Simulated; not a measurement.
# CdIr, PBE0: a self-consistent calculation at fixed positions

Program: an electronic-structure code (development build), plane waves with its own PAW datasets. The cell is a known structure type with other elements put in, then strained and with its atoms displaced. It was generated, and needn't be a real material.

## Input

Lengths are in Å, energies in eV and positions fractional. Keys for the starting density, mixing and convergence are left out.

```yaml
crystal:
  lattice:
    - [3.05085, -0.043069, -0.075574]
    - [-0.043069, 3.107326, 0.004627]
    - [-0.090636, 0.005549, 3.883206]
  atoms:
    - { symbol: Cd, position: [0.000611, 0.93264, 0.053383] }
    - { symbol: Ir, position: [0.424227, 0.531735, 0.499991] }
kpoints:
  mp_grid: { grid: [4, 4, 3], shift: [0, 0, 0] }
magnetization:
  spin_polarized: false
scf:
  occupations: { method: gaussian, width: 0.0496 }
hamiltonian:
  pseudopotentials: { kind: paw }
  xc: pbe0
basis:
  ecutwfc: 420
```

## Result

The hybrid ran on the mesh above. Its free energy and density were then corrected to a 6×6×5 mesh, by adding the change that a PBE run showed between the two meshes.

- Free energy: -20190.2907 eV per cell, -10095.1453 eV per atom (its zero depends on the PAW datasets)
- Valence electrons: 37
- k-points at the start of the run: 26
- Spin: not polarised

Electrons near each atom are the smooth valence density's integral over a sphere (radii in Å: Cd 1.40, Ir 1.40). The spheres may overlap, only waves up to 11 Å⁻¹ are summed, and the values aren't ionic charges.

| Atom | Electrons |
|---|---|
| Cd 1 | 18.94 |
| Ir 2 | 15.82 |

Long-wave Fourier components of the smooth valence density, as its integral over the cell times exp(-iG·r), in electrons:

| h k l | d, Å | Re | Im |
|---|---|---|---|
| 0 0 1 | 3.880 | 2.40 | -5.14 |
| 0 1 0 | 3.106 | 2.48 | 7.73 |
| 1 0 0 | 3.047 | 4.59 | -4.74 |
| 1 0 -1 | 2.454 | 17.9 | 7.33 |
| 0 1 1 | 2.427 | 18.9 | -0.51 |
| 0 1 -1 | 2.423 | 15.8 | 6.26 |
| 1 0 1 | 2.342 | 16.9 | -0.27 |
| 1 -1 0 | 2.206 | 14.7 | -0.04 |
| 1 1 0 | 2.146 | 15.4 | 5.87 |
| 1 -1 -1 | 1.948 | 4.68 | -4.23 |
| 0 0 2 | 1.940 | 12.3 | -5.53 |
| 1 1 -1 | 1.904 | 1.31 | 4.53 |
| 1 -1 1 | 1.889 | 2.24 | -9.14 |
| 1 1 1 | 1.852 | 3.61 | -0.65 |

This state isn't known to be the ground state.
